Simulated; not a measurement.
# Sr2F8Cu2, LDA +U: a self-consistent calculation at fixed positions

Program: an electronic-structure code (development build), plane waves with its own PAW datasets. The cell is a slab in vacuum. It was generated, and needn't be a real material.

## Input

Lengths are in Å, energies in eV and positions fractional. Keys for the starting density, mixing and convergence are left out.

```yaml
crystal:
  lattice:
    - [7.028211, 0.0, 0.0]
    - [-2.043884, 6.081746, 0.0]
    - [0.0, 0.0, 11.898179]
  atoms:
    - { symbol: Sr, position: [0.964897, 0.065044, 0.112005], spin: 0.0 }
    - { symbol: Sr, position: [0.404887, 0.60683, 0.135875], spin: 0.0 }
    - { symbol: F, position: [0.977971, 0.892585, 0.288745], spin: 0.0 }
    - { symbol: F, position: [0.329072, 0.212551, 0.192902], spin: 0.0 }
    - { symbol: F, position: [0.651775, 0.554065, 0.286738], spin: 0.0 }
    - { symbol: F, position: [0.832497, 0.724041, 0.05323], spin: 0.0 }
    - { symbol: F, position: [0.093973, 0.484143, 0.044171], spin: 0.0 }
    - { symbol: F, position: [0.932199, 0.276224, 0.276851], spin: 0.0 }
    - { symbol: F, position: [0.542372, 0.93005, 0.16641], spin: 0.0 }
    - { symbol: F, position: [0.229339, 0.6454, 0.284463], spin: 0.0 }
    - { symbol: Cu, position: [0.926427, 0.559055, 0.287916], spin: 1.0 }
    - { symbol: Cu, position: [0.442636, 0.131398, 0.27823], spin: -1.0 }
kpoints:
  mp_grid: { grid: [3, 3, 1], shift: [0.0, 0.0, 0.0] }
magnetization:
  spin_polarized: true
scf:
  occupations: { method: methfessel_paxton, width: 0.0128 }
  lower_state_search: "off"
hamiltonian:
  pseudopotentials: { kind: paw }
  xc: lda
  hubbard:
    projectors: all-electron-ortho-atomic
    sites: [{ species: Cu, l: d, u: 5.06, j: 0.96 }]
basis:
  ecutwfc: 420
```

## Result

- Free energy: -26349.9308 eV per cell, -2195.8276 eV per atom (its zero depends on the PAW datasets)
- Energy extrapolated to zero smearing: -26349.9308 eV per cell
- Valence electrons: 114
- k-points at the start of the run: 5
- Spin: collinear
- Total spin moment of the cell: about 0.0 μB

Electrons near each atom are the smooth valence density's integral over a sphere (radii in Å: Sr 1.40, F 0.96, Cu 1.40). The spheres may overlap, only waves up to 11 Å⁻¹ are summed, and the values aren't ionic charges. The spin moments are the program's own, from other spheres that don't overlap.

| Atom | Electrons | Spin moment, μB |
|---|---|---|
| Sr 1 | 8.08 | 0.00 |
| Sr 2 | 8.32 | 0.00 |
| F 3 | 6.62 | 0.03 |
| F 4 | 7.03 | -0.09 |
| F 5 | 6.62 | 0.01 |
| F 6 | 6.63 | -0.08 |
| F 7 | 6.62 | -0.07 |
| F 8 | 6.67 | 0.07 |
| F 9 | 6.71 | -0.06 |
| F 10 | 6.66 | 0.07 |
| Cu 11 | 18.74 | 0.67 |
| Cu 12 | 19.81 | -0.45 |

Long-wave Fourier components of the smooth valence density, as the integral over the cell of the density times exp(-iG·r), in electrons:

| h k l | d, Å | Re | Im |
|---|---|---|---|
| 0 0 1 | 11.898 | 18.8 | -93.1 |
| 1 0 0 | 6.662 | 9.95 | -0.51 |
| 0 1 0 | 6.082 | -10.2 | 3.06 |
| 0 0 2 | 5.949 | -53.2 | -8.10 |
| 1 0 1 | 5.813 | 1.74 | -4.86 |
| 1 0 -1 | 5.813 | 4.27 | 0.91 |
| 1 -1 0 | 5.436 | -8.06 | -15.3 |
| 0 1 1 | 5.415 | -1.13 | 10.5 |
| 0 1 -1 | 5.415 | 1.65 | -0.94 |
| 1 -1 1 | 4.944 | -10.7 | 23.6 |
| 1 -1 -1 | 4.944 | 26.1 | 4.13 |
| 1 0 2 | 4.437 | 1.90 | 8.95 |
| 1 0 -2 | 4.437 | 12.2 | -4.45 |
| 0 1 2 | 4.253 | 1.82 | 0.46 |

This state isn't known to be the ground state.
